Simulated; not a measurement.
# KTlPd6, r2SCAN: a self-consistent calculation at fixed positions

Program: an electronic-structure code (development build), plane waves with its own PAW datasets. The cell is a crystal's, with a point defect. It was generated, and needn't be a real material.

## Input

Lengths are in Å, energies in eV and positions fractional. Keys for the starting density, mixing and convergence are left out.

```yaml
crystal:
  lattice:
    - [-2.122385, 2.029729, 3.868206]
    - [4.342437, 0.046334, 0.028389]
    - [2.215053, 6.267029, -3.915309]
  atoms:
    - { symbol: K, position: [0.993441, 0.968497, 0.002451] }
    - { symbol: Tl, position: [0.491539, 0.987999, 0.488444] }
    - { symbol: Pd, position: [0.122021, 0.248746, 0.644048] }
    - { symbol: Pd, position: [0.640942, 0.260323, 0.124474] }
    - { symbol: Pd, position: [0.387634, 0.77535, 0.883241] }
    - { symbol: Pd, position: [0.871111, 0.768867, 0.363306] }
    - { symbol: Pd, position: [0.243091, 0.498762, 0.250731] }
    - { symbol: Pd, position: [0.762364, 0.48873, 0.737014] }
kpoints:
  mp_grid: { grid: [4, 5, 3], shift: [0.5, 0.5, 0.5] }
magnetization:
  spin_polarized: false
scf:
  occupations: { method: fermi_dirac }
  lower_state_search: "off"
hamiltonian:
  pseudopotentials: { kind: paw }
  xc: r2scan
basis:
  ecutwfc: 500
```

## Result

- Free energy: -54914.7356 eV per cell, -6864.3420 eV per atom (its zero depends on the PAW datasets)
- Energy extrapolated to zero smearing: -54914.6602 eV per cell
- Valence electrons: 130
- k-points at the start of the run: 30
- Spin: not polarised

Electrons near each atom are the smooth valence density's integral over a sphere (radii in Å: K 1.40, Tl 1.40, Pd 1.40). The spheres may overlap, only waves up to 11 Å⁻¹ are summed, and the values aren't ionic charges.

| Atom | Electrons |
|---|---|
| K 1 | 8.20 |
| Tl 2 | 11.35 |
| Pd 3 | 17.23 |
| Pd 4 | 17.26 |
| Pd 5 | 17.23 |
| Pd 6 | 17.27 |
| Pd 7 | 17.25 |
| Pd 8 | 17.23 |

Long-wave Fourier components of the smooth valence density, as its integral over the cell times exp(-iG·r), in electrons:

| h k l | d, Å | Re | Im |
|---|---|---|---|
| 0 0 1 | 7.356 | -1.89 | -1.11 |
| 1 0 0 | 4.378 | -0.80 | 2.01 |
| 1 0 -1 | 3.894 | -12.8 | -0.77 |
| 0 1 0 | 3.814 | -9.79 | 0.52 |
| 0 1 1 | 3.772 | 1.77 | 0.85 |
| 1 -1 -1 | 3.771 | -13.9 | 0.88 |
| 1 -1 0 | 3.688 | -4.87 | 0.52 |
| 0 0 2 | 3.678 | -16.1 | -0.86 |
| 1 0 1 | 3.643 | -10.4 | 0.67 |
| 1 -1 -2 | 3.099 | -1.59 | -1.29 |
| 0 1 -1 | 3.098 | -3.99 | 0.19 |
| 0 1 2 | 3.032 | -11.4 | 11.2 |
| 1 -1 1 | 2.967 | -11.2 | -2.11 |
| 1 0 -2 | 2.927 | -9.52 | 2.86 |

This state isn't known to be the ground state.
